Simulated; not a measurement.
# CsCrP2S7, r2SCAN with spin-orbit coupling: a self-consistent calculation at fixed positions

Program: an electronic-structure code (development build), plane waves with its own PAW datasets. The cell is strained, with displaced atoms. It was generated, and needn't be a real material.

## Input

Lengths are in Å, energies in eV and positions fractional. Keys for the starting density, mixing and convergence are left out.

```yaml
crystal:
  lattice:
    - [4.27733, 4.739, -0.006395]
    - [4.243869, -4.708902, -0.010909]
    - [0.89621, -4.6e-05, -6.633188]
  atoms:
    - { symbol: Cs, position: [0.851626, 0.092618, 0.990346] }
    - { symbol: Cr, position: [0.522922, 0.487866, 0.46809] }
    - { symbol: P, position: [0.940964, 0.661512, 0.587679] }
    - { symbol: P, position: [0.387174, 0.066217, 0.438313] }
    - { symbol: S, position: [0.648359, 0.656466, 0.793116] }
    - { symbol: S, position: [0.373827, 0.378025, 0.2089] }
    - { symbol: S, position: [0.854716, 0.543149, 0.33052] }
    - { symbol: S, position: [0.449329, 0.184519, 0.628221] }
    - { symbol: S, position: [0.166266, 0.557595, 0.709699] }
    - { symbol: S, position: [0.47964, 0.827232, 0.323446] }
    - { symbol: S, position: [0.02471, 0.97749, 0.497832] }
kpoints:
  mp_grid: { grid: [3, 3, 3], shift: [0.5, 0.5, 0.0] }
magnetization:
  noncollinear: true
  spin_orbit: true
scf:
  occupations: { method: fermi_dirac }
hamiltonian:
  pseudopotentials: { kind: paw_fr }
  xc: r2scan
basis:
  ecutwfc: 500
```

## Result

- Free energy: -16911.1774 eV per cell, -1537.3798 eV per atom (its zero depends on the PAW datasets)
- Energy extrapolated to zero smearing: -16911.0593 eV per cell
- Valence electrons: 75
- k-points at the start of the run: 14
- Spin: spinor wavefunctions, with every site's spin moment under 0.01 μB

Electrons near each atom are the smooth valence density's integral over a sphere (radii in Å: Cs 1.40, Cr 1.40, P 1.39, S 1.32). The spheres may overlap, only waves up to 11 Å⁻¹ are summed, and the values aren't ionic charges.

| Atom | Electrons |
|---|---|
| Cs 1 | 6.69 |
| Cr 2 | 13.94 |
| P 3 | 5.76 |
| P 4 | 6.32 |
| S 5 | 5.28 |
| S 6 | 5.28 |
| S 7 | 5.54 |
| S 8 | 6.29 |
| S 9 | 5.64 |
| S 10 | 5.72 |
| S 11 | 5.53 |

Long-wave Fourier components of the smooth valence density, as its integral over the cell times exp(-iG·r), in electrons:

| h k l | d, Å | Re | Im |
|---|---|---|---|
| 0 0 1 | 6.631 | -24.4 | -2.04 |
| 1 0 0 | 6.317 | -13.4 | 3.26 |
| 0 1 0 | 6.273 | -11.9 | 1.45 |
| 1 0 1 | 4.824 | 10.9 | 11.3 |
| 0 1 1 | 4.808 | 7.39 | -3.23 |
| 1 -1 0 | 4.724 | 14.5 | -5.86 |
| 1 0 -1 | 4.359 | 11.7 | -1.16 |
| 0 1 -1 | 4.342 | 11.8 | -3.63 |
| 1 1 0 | 4.221 | 5.56 | 2.75 |
| 1 -1 -1 | 3.849 | -7.33 | 16.2 |
| 1 -1 1 | 3.846 | -7.98 | 12.4 |
| 1 1 1 | 3.803 | -7.33 | -0.53 |
| 1 1 -1 | 3.360 | 0.81 | 3.12 |
| 0 0 2 | 3.316 | 6.59 | 4.65 |

A later search on this cell and these settings reached a state 140 meV per atom lower, so the state above isn't the ground state.
